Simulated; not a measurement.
# Ca2H2Ga2, revPBE: a self-consistent calculation at fixed positions

Program: an electronic-structure code (development build), plane waves with its own PAW datasets. The cell is a known structure type with other elements put in, then strained and with its atoms displaced. It was generated, and needn't be a real material.

## Input

Lengths are in Å, energies in eV and positions fractional. Keys for the starting density, mixing and convergence are left out.

```yaml
crystal:
  lattice:
    - [3.623941, 0.041505, -0.034565]
    - [0.041505, 3.594622, 0.055759]
    - [-0.061581, 0.099342, 6.392342]
  atoms:
    - { symbol: Ca, position: [0.053246, 0.48188, 0.179173] }
    - { symbol: Ca, position: [0.541815, 0.927096, 0.886236] }
    - { symbol: H, position: [0.005898, 0.969643, 0.00301] }
    - { symbol: H, position: [0.507495, 0.501615, 0.958344] }
    - { symbol: Ga, position: [0.962331, 0.461512, 0.693184] }
    - { symbol: Ga, position: [0.470452, 0.98085, 0.291397] }
kpoints:
  mp_grid: { grid: [5, 5, 3], shift: [0.5, 0.0, 0.0] }
magnetization:
  spin_polarized: false
scf:
  occupations: { method: fermi_dirac }
  lower_state_search: "off"
hamiltonian:
  pseudopotentials: { kind: paw }
  xc: revpbe
basis:
  ecutwfc: 420
```

## Result

- Free energy: -11241.8722 eV per cell, -1873.6454 eV per atom (its zero depends on the PAW datasets)
- Energy extrapolated to zero smearing: -11241.8285 eV per cell
- Valence electrons: 48
- k-points at the start of the run: 38
- Spin: not polarised

Electrons near each atom are the smooth valence density's integral over a sphere (radii in Å: Ca 1.40, H 0.66, Ga 1.40). The spheres may overlap, only waves up to 11 Å⁻¹ are summed, and the values aren't ionic charges.

| Atom | Electrons |
|---|---|
| Ca 1 | 8.98 |
| Ca 2 | 9.22 |
| H 3 | 0.74 |
| H 4 | 0.78 |
| Ga 5 | 11.86 |
| Ga 6 | 12.11 |

Long-wave Fourier components of the smooth valence density, as its integral over the cell times exp(-iG·r), in electrons:

| h k l | d, Å | Re | Im |
|---|---|---|---|
| 0 0 1 | 6.389 | 4.85 | -2.25 |
| 1 0 0 | 3.623 | -0.32 | 0.05 |
| 0 1 0 | 3.593 | -0.39 | 1.13 |
| 0 0 2 | 3.195 | -16.6 | 0.15 |
| 1 0 -1 | 3.178 | 3.82 | -8.34 |
| 0 1 1 | 3.174 | 3.13 | -6.52 |
| 1 0 1 | 3.125 | -9.18 | 8.34 |
| 0 1 -1 | 3.090 | 1.38 | 11.1 |
| 1 1 0 | 2.581 | -23.4 | -6.12 |
| 1 -1 0 | 2.522 | -22.8 | 4.47 |
| 0 1 2 | 2.425 | -1.57 | 17.6 |
| 1 0 -2 | 2.420 | -1.93 | 18.0 |
| 1 1 1 | 2.401 | 2.76 | 3.61 |
| 1 1 -1 | 2.386 | -2.31 | -0.19 |

This state isn't known to be the ground state.
